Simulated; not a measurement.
# Pt2Cu2S10K2, a composed functional: a self-consistent calculation at fixed positions

Program: an electronic-structure code (development build), plane waves with its own PAW datasets. The cell is a known structure type with other elements put in, at an estimated volume. It was generated, and needn't be a real material.

## Input

Lengths are in Å, energies in eV and positions fractional. Keys for the starting density, mixing and convergence are left out.

```yaml
crystal:
  lattice:
    - [5.869662, 0.0, 0.0]
    - [0.0, 6.942343, 0.0]
    - [-1.819777, 0.0, 8.269938]
  atoms:
    - { symbol: Pt, position: [0.5, 0.0, 0.5] }
    - { symbol: Pt, position: [0.5, 0.5, 0.5] }
    - { symbol: Cu, position: [0.1188, 0.25, 0.6075] }
    - { symbol: Cu, position: [0.8812, 0.75, 0.3925] }
    - { symbol: S, position: [0.72847, 0.25, 0.63669] }
    - { symbol: S, position: [0.27153, 0.75, 0.36331] }
    - { symbol: S, position: [0.7201, 0.25, 0.89906] }
    - { symbol: S, position: [0.2799, 0.75, 0.10094] }
    - { symbol: S, position: [0.0389, 0.75, 0.66621] }
    - { symbol: S, position: [0.9611, 0.25, 0.33379] }
    - { symbol: S, position: [0.31551, 0.98614, 0.71983] }
    - { symbol: S, position: [0.68449, 0.48614, 0.28017] }
    - { symbol: S, position: [0.68449, 0.01386, 0.28017] }
    - { symbol: S, position: [0.31551, 0.51386, 0.71983] }
    - { symbol: K, position: [0.2612, 0.25, 0.0455] }
    - { symbol: K, position: [0.7388, 0.75, 0.9545] }
kpoints:
  mp_grid: { grid: [3, 3, 2], shift: [0.5, 0.0, 0.0] }
magnetization:
  spin_polarized: false
scf:
  occupations: { method: gaussian, width: 0.1779 }
  lower_state_search: "off"
hamiltonian:
  pseudopotentials: { kind: paw }
  xc: { exchange: slater, correlation: lyp }
basis:
  ecutwfc: 420
```

## Result

- Free energy: -48827.4902 eV per cell, -3051.7181 eV per atom (its zero depends on the PAW datasets)
- Energy extrapolated to zero smearing: -48827.4902 eV per cell
- Valence electrons: 152
- k-points at the start of the run: 8
- Spin: not polarised

Electrons near each atom are the smooth valence density's integral over a sphere (radii in Å: Pt 1.40, Cu 1.40, S 1.32, K 1.40). The spheres may overlap, only waves up to 11 Å⁻¹ are summed, and the values aren't ionic charges.

| Atom | Electrons |
|---|---|
| Pt 1 | 17.16 |
| Pt 2 | 17.16 |
| Cu 3 | 18.82 |
| Cu 4 | 18.82 |
| S 5 | 5.47 |
| S 6 | 5.47 |
| S 7 | 5.13 |
| S 8 | 5.13 |
| S 9 | 5.21 |
| S 10 | 5.21 |
| S 11 | 5.32 |
| S 12 | 5.32 |
| S 13 | 5.32 |
| S 14 | 5.32 |
| K 15 | 7.83 |
| K 16 | 7.83 |

Long-wave Fourier components of the smooth valence density, as its integral over the cell times exp(-iG·r), in electrons:

| h k l | d, Å | Re | Im |
|---|---|---|---|
| 0 0 1 | 8.270 | -53.9 | 0.00 |
| 1 0 0 | 5.732 | -7.86 | 0.00 |
| 0 1 1 | 5.317 | 20.5 | 0.00 |
| 0 1 -1 | 5.317 | -20.5 | 0.00 |
| 1 0 -1 | 5.271 | -10.9 | 0.00 |
| 1 1 0 | 4.420 | -16.7 | 0.00 |
| 1 -1 0 | 4.420 | 16.7 | 0.00 |
| 1 0 1 | 4.299 | 20.3 | 0.00 |
| 1 1 -1 | 4.198 | -2.55 | 0.00 |
| 1 -1 -1 | 4.198 | 2.55 | 0.00 |
| 0 0 2 | 4.135 | 28.5 | 0.00 |
| 1 0 -2 | 3.759 | 13.7 | 0.00 |
| 1 1 1 | 3.655 | 13.9 | 0.00 |
| 1 -1 1 | 3.655 | -13.9 | 0.00 |

This state isn't known to be the ground state.
